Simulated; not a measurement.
# Cs, RPBE: a self-consistent calculation at fixed positions

Program: an electronic-structure code (development build), plane waves with its own PAW datasets. The system is an isolated atom, molecule or cluster in a periodic box.

## Input

Lengths are in Å, energies in eV and positions fractional. Keys for the starting density, mixing and convergence are left out.

```yaml
crystal:
  lattice:
    - [10.782244, 0.0, 0.0]
    - [0.0, 9.92185, 0.0]
    - [0.0, 0.0, 10.372172]
  atoms:
    - { symbol: Cs, position: [0.567823, 0.307475, 0.939771] }
kpoints:
  mp_grid: { grid: [1, 1, 1], shift: [0.0, 0.0, 0.0] }
magnetization:
  spin_polarized: false
scf:
  occupations: { method: fermi_dirac }
  lower_state_search: "off"
hamiltonian:
  pseudopotentials: { kind: paw }
  xc: rpbe
basis:
  ecutwfc: 420
```

## Result

- Free energy: -5679.9793 eV per cell, -5679.9793 eV per atom (its zero depends on the PAW datasets)
- Energy extrapolated to zero smearing: -5679.9100 eV per cell
- Valence electrons: 9
- k-points at the start of the run: 1
- Spin: not polarised

Electrons near each atom are the smooth valence density's integral over a sphere (radii in Å: Cs 1.40). The spheres may overlap, only waves up to 11 Å⁻¹ are summed, and the values aren't ionic charges.

| Atom | Electrons |
|---|---|
| Cs 1 | 6.66 |

Long-wave Fourier components of the smooth valence density, as its integral over the cell times exp(-iG·r), in electrons:

| h k l | d, Å | Re | Im |
|---|---|---|---|
| 1 0 0 | 10.782 | -7.23 | 3.28 |
| 0 0 1 | 10.372 | 7.30 | 2.90 |
| 0 1 0 | 9.922 | -2.74 | -7.25 |
| 1 0 1 | 7.475 | -7.10 | 0.34 |
| 1 0 -1 | 7.475 | -4.92 | 5.12 |
| 1 1 0 | 7.301 | 4.97 | 4.95 |
| 1 -1 0 | 7.301 | -0.46 | -7.01 |
| 0 1 1 | 7.170 | 0.12 | -6.96 |
| 0 1 -1 | 7.170 | -4.69 | -5.14 |
| 1 1 1 | 5.970 | 2.54 | 5.85 |
| 1 1 -1 | 5.970 | 5.86 | 2.51 |
| 1 -1 1 | 5.970 | 1.97 | -6.07 |
| 1 -1 -1 | 5.970 | -2.74 | -5.76 |
| 2 0 0 | 5.391 | 3.97 | -4.54 |

This state isn't known to be the ground state.
